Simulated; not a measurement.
# H2Al2Sr, PBE: a self-consistent calculation at fixed positions

Program: an electronic-structure code (development build), plane waves with its own PAW datasets. The cell is strained, with displaced atoms. It was generated, and needn't be a real material.

## Input

Lengths are in Å, energies in eV and positions fractional. Keys for the starting density, mixing and convergence are left out.

```yaml
crystal:
  lattice:
    - [2.278437, 3.952551, -0.005399]
    - [-2.268795, 3.946984, -0.001144]
    - [-0.004439, -0.003941, 4.767334]
  atoms:
    - { symbol: H, position: [0.339959, 0.332042, 0.103796] }
    - { symbol: H, position: [0.663839, 0.661421, 0.907991] }
    - { symbol: Al, position: [0.332782, 0.326223, 0.462825] }
    - { symbol: Al, position: [0.670171, 0.672375, 0.542355] }
    - { symbol: Sr, position: [0.988655, 0.007831, 0.005913] }
kpoints:
  mp_grid: { grid: [5, 5, 4], shift: [0.5, 0.5, 0.0] }
magnetization:
  spin_polarized: false
scf:
  occupations: { method: fermi_dirac, width: 0.1187 }
  lower_state_search: "off"
hamiltonian:
  pseudopotentials: { kind: paw }
  xc: pbe
basis:
  ecutwfc: 420
```

## Result

- Free energy: -4652.4643 eV per cell, -930.4929 eV per atom (its zero depends on the PAW datasets)
- Energy extrapolated to zero smearing: -4652.4567 eV per cell
- Valence electrons: 18
- k-points at the start of the run: 51
- Spin: not polarised

Electrons near each atom are the smooth valence density's integral over a sphere (radii in Å: H 0.66, Al 1.40, Sr 1.40). The spheres may overlap, only waves up to 11 Å⁻¹ are summed, and the values aren't ionic charges.

| Atom | Electrons |
|---|---|
| H 1 | 0.67 |
| H 2 | 0.66 |
| Al 3 | 2.18 |
| Al 4 | 2.16 |
| Sr 5 | 8.00 |

Long-wave Fourier components of the smooth valence density, as its integral over the cell times exp(-iG·r), in electrons:

| h k l | d, Å | Re | Im |
|---|---|---|---|
| 0 0 1 | 4.767 | 5.16 | -0.26 |
| 1 1 0 | 3.950 | 3.98 | 0.14 |
| 1 0 0 | 3.945 | 3.98 | 0.46 |
| 0 1 0 | 3.937 | 4.07 | -0.33 |
| 1 1 -1 | 3.044 | 3.69 | 0.22 |
| 1 0 -1 | 3.043 | 5.51 | 0.51 |
| 1 1 1 | 3.039 | 5.67 | -0.09 |
| 0 1 1 | 3.037 | 3.52 | -0.38 |
| 1 0 1 | 3.036 | 3.55 | 0.22 |
| 0 1 -1 | 3.034 | 5.51 | -0.03 |
| 0 0 2 | 2.384 | 3.98 | -0.28 |
| 2 1 0 | 2.281 | 4.10 | 0.28 |
| 1 2 0 | 2.276 | 4.08 | -0.05 |
| 1 -1 0 | 2.274 | 4.01 | 0.33 |

This state isn't known to be the ground state.
